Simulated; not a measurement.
# Ag2Er2, PBE: a self-consistent calculation at fixed positions

Program: an electronic-structure code (development build), plane waves with its own PAW datasets. The cell is a slab in vacuum. It was generated, and needn't be a real material.

## Input

Lengths are in Å, energies in eV and positions fractional. Keys for the starting density, mixing and convergence are left out.

```yaml
crystal:
  lattice:
    - [3.621857, 0.0, 0.0]
    - [0.016542, 3.625754, 0.0]
    - [0.0, 0.0, 22.08844835]
  atoms:
    - { symbol: Ag, position: [0.006662, 0.037573, 0.38481653] }
    - { symbol: Ag, position: [0.97873, 0.067901, 0.53327505] }
    - { symbol: Er, position: [0.52544, 0.525035, 0.44451178] }
    - { symbol: Er, position: [0.472191, 0.564957, 0.61518347] }
kpoints:
  mp_grid: { grid: [5, 5, 1], shift: [0.0, 0.5, 0.0] }
magnetization:
  spin_polarized: false
scf:
  occupations: { method: fermi_dirac }
  lower_state_search: "off"
hamiltonian:
  pseudopotentials: { kind: paw }
  xc: pbe
efield:
  axis: 3
  dipole_correction: true
basis:
  ecutwfc: 420
```

## Result

- Free energy: -39353.0369 eV per cell, -9838.2592 eV per atom (its zero depends on the PAW datasets)
- Energy extrapolated to zero smearing: -39352.4452 eV per cell
- Valence electrons: 82
- k-points at the start of the run: 13
- Spin: not polarised

Electrons near each atom are the smooth valence density's integral over a sphere (radii in Å: Ag 1.40, Er 1.40). The spheres may overlap, only waves up to 11 Å⁻¹ are summed, and the values aren't ionic charges.

| Atom | Electrons |
|---|---|
| Ag 1 | 18.10 |
| Ag 2 | 18.09 |
| Er 3 | 20.05 |
| Er 4 | 19.96 |

Long-wave Fourier components of the smooth valence density, as its integral over the cell times exp(-iG·r), in electrons:

| h k l | d, Å | Re | Im |
|---|---|---|---|
| 0 0 1 | 22.088 | -69.3 | -1.60 |
| 0 0 2 | 11.044 | 37.9 | 3.37 |
| 0 0 3 | 7.363 | -3.14 | -4.94 |
| 0 0 4 | 5.522 | -20.0 | 5.64 |
| 0 0 5 | 4.418 | 24.8 | -4.90 |
| 0 0 6 | 3.681 | -15.0 | 2.48 |
| 0 1 0 | 3.626 | -3.97 | -0.31 |
| 1 0 0 | 3.622 | -3.50 | 1.09 |
| 0 1 1 | 3.578 | -1.24 | -9.60 |
| 0 1 -1 | 3.578 | 7.36 | 11.8 |
| 1 0 1 | 3.574 | 4.38 | -13.1 |
| 1 0 -1 | 3.574 | 0.53 | 9.68 |
| 0 1 2 | 3.445 | 4.91 | 9.57 |
| 0 1 -2 | 3.445 | -6.05 | -15.5 |

This state isn't known to be the ground state.
